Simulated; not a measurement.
# O6Ba2MoMn, r2SCAN: a self-consistent calculation at fixed positions

Program: an electronic-structure code (development build), plane waves with its own PAW datasets. The cell is a slab in vacuum. It was generated, and needn't be a real material.

## Input

Lengths are in Å, energies in eV and positions fractional. Keys for the starting density, mixing and convergence are left out.

```yaml
crystal:
  lattice:
    - [5.76749, 0.0, 0.0]
    - [3.432721, -4.901008, 0.0]
    - [0.0, 0.0, 12.220457]
  atoms:
    - { symbol: O, position: [0.483539, 0.463824, 0.23574] }
    - { symbol: O, position: [0.320104, 0.796636, 0.059612] }
    - { symbol: O, position: [0.755337, 0.817488, 0.059338] }
    - { symbol: O, position: [0.943158, 0.477976, 0.225174] }
    - { symbol: O, position: [0.810538, 0.287455, 0.059452] }
    - { symbol: O, position: [0.457313, 0.971341, 0.242582] }
    - { symbol: Ba, position: [0.283283, 0.300837, 0.050481] }
    - { symbol: Ba, position: [0.959395, 0.973674, 0.235076] }
    - { symbol: Mo, position: [0.634083, 0.632969, 0.150847], spin: 2.0 }
    - { symbol: Mn, position: [0.245139, 0.34176, 0.350239], spin: 4.5 }
kpoints:
  mp_grid: { grid: [4, 4, 1], shift: [0.0, 0.5, 0.0] }
magnetization:
  spin_polarized: true
scf:
  occupations: { method: fermi_dirac }
hamiltonian:
  pseudopotentials: { kind: paw }
  xc: r2scan
basis:
  ecutwfc: 500
```

## Result

- Free energy: -24215.8893 eV per cell, -2421.5889 eV per atom (its zero depends on the PAW datasets)
- Energy extrapolated to zero smearing: -24215.8369 eV per cell
- Valence electrons: 85
- k-points at the start of the run: 8
- Spin: collinear
- Total spin moment of the cell: about 5.0 μB

Electrons near each atom are the smooth valence density's integral over a sphere (radii in Å: O 0.95, Ba 1.40, Mo 1.40, Mn 1.40). The spheres may overlap, only waves up to 11 Å⁻¹ are summed, and the values aren't ionic charges. The spin moments are the program's own, from other spheres that don't overlap.

| Atom | Electrons | Spin moment, μB |
|---|---|---|
| O 1 | 5.70 | 0.02 |
| O 2 | 5.66 | -0.14 |
| O 3 | 5.66 | -0.03 |
| O 4 | 5.90 | 0.03 |
| O 5 | 5.58 | -0.25 |
| O 6 | 5.67 | 0.03 |
| Ba 7 | 7.36 | 0.00 |
| Ba 8 | 7.40 | 0.01 |
| Mo 9 | 13.97 | 0.04 |
| Mn 10 | 13.75 | 4.11 |

Long-wave Fourier components of the smooth valence density, as its integral over the cell times exp(-iG·r), in electrons:

| h k l | d, Å | Re | Im |
|---|---|---|---|
| 0 0 1 | 12.220 | 27.4 | -58.9 |
| 0 0 2 | 6.110 | -13.3 | -19.1 |
| 1 1 0 | 5.207 | -12.6 | -5.95 |
| 0 1 0 | 4.901 | -12.4 | -3.57 |
| 1 1 1 | 4.790 | -0.39 | -2.30 |
| 1 1 -1 | 4.790 | 8.51 | -20.0 |
| 1 0 0 | 4.724 | -7.70 | -3.51 |
| 0 1 1 | 4.549 | -2.06 | 19.7 |
| 0 1 -1 | 4.549 | 2.42 | -0.39 |
| 1 0 1 | 4.406 | -6.90 | 17.4 |
| 1 0 -1 | 4.406 | -2.32 | 6.08 |
| 0 0 3 | 4.074 | 6.39 | -4.79 |
| 1 1 2 | 3.963 | -14.2 | -7.13 |
| 1 1 -2 | 3.963 | 17.9 | 9.11 |

This state isn't known to be the ground state.
